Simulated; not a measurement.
# O7I4Bi4Sr4, r2SCAN: a self-consistent calculation at fixed positions

Program: an electronic-structure code (development build), plane waves with its own PAW datasets. The cell is a crystal's, with a point defect. It was generated, and needn't be a real material.

## Input

Lengths are in Å, energies in eV and positions fractional. Keys for the starting density, mixing and convergence are left out.

```yaml
crystal:
  lattice:
    - [6.048022, 0.038241, 0.025128]
    - [2.979689, -7.034725, 0.024997]
    - [-0.048362, 0.020646, -11.710219]
  atoms:
    - { symbol: O, position: [0.245229, 0.975049, 0.006418] }
    - { symbol: O, position: [0.277382, 0.005575, 0.500169] }
    - { symbol: O, position: [0.772509, 0.990979, 0.753393] }
    - { symbol: O, position: [0.777532, 0.009904, 0.9858] }
    - { symbol: O, position: [0.729078, 0.035709, 0.498119] }
    - { symbol: O, position: [0.253787, 0.021755, 0.246155] }
    - { symbol: O, position: [0.249885, 0.003698, 0.772355] }
    - { symbol: I, position: [0.752121, 0.480265, 0.388524] }
    - { symbol: I, position: [0.737311, 0.52654, 0.877272] }
    - { symbol: I, position: [0.222734, 0.45195, 0.117062] }
    - { symbol: I, position: [0.271042, 0.488646, 0.625612] }
    - { symbol: Bi, position: [0.060353, 0.851198, 0.387513] }
    - { symbol: Bi, position: [0.050889, 0.86838, 0.88679] }
    - { symbol: Bi, position: [0.958289, 0.123436, 0.139388] }
    - { symbol: Bi, position: [0.949544, 0.140408, 0.622781] }
    - { symbol: Sr, position: [0.380003, 0.251601, 0.380172] }
    - { symbol: Sr, position: [0.399466, 0.162607, 0.874216] }
    - { symbol: Sr, position: [0.60118, 0.800726, 0.154681] }
    - { symbol: Sr, position: [0.595877, 0.833061, 0.645072] }
kpoints:
  mp_grid: { grid: [3, 3, 2], shift: [0.5, 0.5, 0.0] }
magnetization:
  spin_polarized: false
scf:
  occupations: { method: fermi_dirac }
  lower_state_search: "off"
hamiltonian:
  pseudopotentials: { kind: paw }
  xc: r2scan
basis:
  ecutwfc: 500
```

## Result

- Free energy: -97971.3578 eV per cell, -5156.3873 eV per atom (its zero depends on the PAW datasets)
- Energy extrapolated to zero smearing: -97971.3570 eV per cell
- Valence electrons: 210
- k-points at the start of the run: 10
- Spin: not polarised

Electrons near each atom are the smooth valence density's integral over a sphere (radii in Å: O 0.95, I 1.40, Bi 1.40, Sr 1.40). The spheres may overlap, only waves up to 11 Å⁻¹ are summed, and the values aren't ionic charges.

| Atom | Electrons |
|---|---|
| O 1 | 5.67 |
| O 2 | 5.56 |
| O 3 | 5.69 |
| O 4 | 5.73 |
| O 5 | 5.59 |
| O 6 | 5.68 |
| O 7 | 5.70 |
| I 8 | 15.14 |
| I 9 | 15.12 |
| I 10 | 15.13 |
| I 11 | 15.13 |
| Bi 12 | 12.58 |
| Bi 13 | 12.96 |
| Bi 14 | 12.75 |
| Bi 15 | 12.55 |
| Sr 16 | 7.99 |
| Sr 17 | 8.19 |
| Sr 18 | 7.96 |
| Sr 19 | 8.10 |

Long-wave Fourier components of the smooth valence density, as its integral over the cell times exp(-iG·r), in electrons:

| h k l | d, Å | Re | Im |
|---|---|---|---|
| 0 0 1 | 11.710 | -0.83 | 6.68 |
| 0 1 0 | 7.053 | 25.1 | -5.98 |
| 0 1 -1 | 6.052 | 9.87 | -3.31 |
| 0 1 1 | 6.032 | -0.97 | 11.7 |
| 0 0 2 | 5.855 | 7.56 | 2.94 |
| 1 0 0 | 5.584 | 21.1 | -7.76 |
| 1 1 0 | 5.533 | 11.9 | -6.31 |
| 1 0 -1 | 5.053 | 11.5 | 2.54 |
| 1 0 1 | 5.028 | -2.42 | -5.81 |
| 1 1 -1 | 5.020 | 0.75 | -4.66 |
| 1 1 1 | 4.985 | -11.1 | -1.09 |
| 0 1 -2 | 4.513 | 14.5 | -0.72 |
| 0 1 2 | 4.497 | -13.0 | -2.10 |
| 1 0 -2 | 4.053 | 26.0 | 3.87 |

This state isn't known to be the ground state.
